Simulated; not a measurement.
# YPd2In, a composed functional: a self-consistent calculation at fixed positions

Program: an electronic-structure code (development build), plane waves with its own PAW datasets. The cell is a known structure type with other elements put in, at an estimated volume. It was generated, and needn't be a real material.

## Input

Lengths are in Å, energies in eV and positions fractional. Keys for the starting density, mixing and convergence are left out.

```yaml
crystal:
  lattice:
    - [0.0, 3.350118, 3.350118]
    - [3.350118, 0.0, 3.350118]
    - [3.350118, 3.350118, 0.0]
  atoms:
    - { symbol: "Y", position: [0.5, 0.5, 0.5] }
    - { symbol: Pd, position: [0.25, 0.25, 0.25] }
    - { symbol: Pd, position: [0.75, 0.75, 0.75] }
    - { symbol: In, position: [0.0, 0.0, 0.0] }
kpoints:
  mp_grid: { grid: [5, 5, 5], shift: [0.0, 0.0, 0.0] }
magnetization:
  spin_polarized: false
scf:
  occupations: { method: fermi_dirac }
  lower_state_search: "off"
hamiltonian:
  pseudopotentials: { kind: paw }
  xc: { exchange: { b88: 0.59, rpw86: 0.41 }, correlation: pbe }
basis:
  ecutwfc: 420
```

## Result

- Free energy: -23508.1676 eV per cell, -5877.0419 eV per atom (its zero depends on the PAW datasets)
- Energy extrapolated to zero smearing: -23508.1274 eV per cell
- Valence electrons: 60
- k-points at the start of the run: 10
- Spin: not polarised

Electrons near each atom are the smooth valence density's integral over a sphere (radii in Å: Y 1.40, Pd 1.40, In 1.40). The spheres may overlap, only waves up to 11 Å⁻¹ are summed, and the values aren't ionic charges.

| Atom | Electrons |
|---|---|
| Y 1 | 8.99 |
| Pd 2 | 17.35 |
| Pd 3 | 17.35 |
| In 4 | 11.58 |

Long-wave Fourier components of the smooth valence density, as its integral over the cell times exp(-iG·r), in electrons:

| h k l | d, Å | Re | Im |
|---|---|---|---|
| 0 1 0 | 3.868 | 2.40 | 0.00 |
| 1 0 0 | 3.868 | 2.40 | 0.00 |
| 0 0 1 | 3.868 | 2.40 | 0.00 |
| 1 1 1 | 3.868 | 2.40 | 0.00 |
| 0 1 1 | 3.350 | -11.1 | 0.00 |
| 1 0 1 | 3.350 | -11.1 | 0.00 |
| 1 1 0 | 3.350 | -11.1 | 0.00 |
| 1 -1 0 | 2.369 | 28.2 | 0.00 |
| 0 1 -1 | 2.369 | 28.2 | 0.00 |
| 1 0 -1 | 2.369 | 28.2 | 0.00 |
| 1 2 1 | 2.369 | 28.2 | 0.00 |
| 2 1 1 | 2.369 | 28.2 | 0.00 |
| 1 1 2 | 2.369 | 28.2 | 0.00 |
| 0 2 1 | 2.020 | 1.90 | 0.00 |

This state isn't known to be the ground state.
